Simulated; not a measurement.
# Na4HgP2, a composed functional: a self-consistent calculation at fixed positions

Program: an electronic-structure code (development build), plane waves with its own PAW datasets. The cell is strained, with displaced atoms. It was generated, and needn't be a real material.

## Input

Lengths are in Å, energies in eV and positions fractional. Keys for the starting density, mixing and convergence are left out.

```yaml
crystal:
  lattice:
    - [5.146228, 0.030038, 0.02555]
    - [-2.5471, 4.398238, 0.019768]
    - [0.025932, -2.878522, 8.643547]
  atoms:
    - { symbol: Na, position: [0.218511, 0.45376, 0.628931] }
    - { symbol: Na, position: [0.810694, 0.574568, 0.380187] }
    - { symbol: Hg, position: [0.990318, 0.994974, 0.003553] }
    - { symbol: P, position: [0.079018, 0.19132, 0.279843] }
    - { symbol: P, position: [0.885499, 0.8189, 0.708132] }
    - { symbol: Na, position: [0.429599, 0.8095, 0.199705] }
    - { symbol: Na, position: [0.578161, 0.17697, 0.788985] }
kpoints:
  mp_grid: { grid: [4, 4, 2], shift: [0.0, 0.5, 0.0] }
magnetization:
  spin_polarized: false
scf:
  occupations: { method: fermi_dirac, width: 0.1131 }
  lower_state_search: "off"
hamiltonian:
  pseudopotentials: { kind: paw }
  xc: { exchange: r2scan, correlation: pbe }
basis:
  ecutwfc: 500
```

## Result

- Free energy: -21302.0146 eV per cell, -3043.1449 eV per atom (its zero depends on the PAW datasets)
- Energy extrapolated to zero smearing: -21302.0143 eV per cell
- Valence electrons: 66
- k-points at the start of the run: 16
- Spin: not polarised

Electrons near each atom are the smooth valence density's integral over a sphere (radii in Å: Na 1.40, Hg 1.40, P 1.39). The spheres may overlap, only waves up to 11 Å⁻¹ are summed, and the values aren't ionic charges.

| Atom | Electrons |
|---|---|
| Na 1 | 8.23 |
| Na 2 | 8.24 |
| Hg 3 | 18.64 |
| P 4 | 4.45 |
| P 5 | 4.36 |
| Na 6 | 8.22 |
| Na 7 | 8.22 |

Long-wave Fourier components of the smooth valence density, as its integral over the cell times exp(-iG·r), in electrons:

| h k l | d, Å | Re | Im |
|---|---|---|---|
| 0 0 1 | 8.664 | 9.26 | 0.03 |
| 1 0 0 | 4.415 | 12.1 | 1.54 |
| 1 -1 0 | 4.359 | 11.1 | 2.03 |
| 0 1 -1 | 4.340 | 15.5 | 0.03 |
| 0 0 2 | 4.332 | -3.08 | -2.09 |
| 1 0 -1 | 4.205 | 7.53 | 2.12 |
| 0 1 0 | 4.197 | 10.2 | 1.89 |
| 1 -1 1 | 4.189 | 12.0 | 0.68 |
| 1 0 1 | 3.709 | 7.56 | -0.96 |
| 1 -1 -1 | 3.655 | 8.07 | 1.78 |
| 0 1 -2 | 3.626 | 3.78 | 1.67 |
| 0 1 1 | 3.389 | 35.6 | -0.33 |
| 1 -1 2 | 3.371 | 36.8 | -1.99 |
| 1 0 -2 | 3.362 | 36.1 | -0.51 |

This state isn't known to be the ground state.
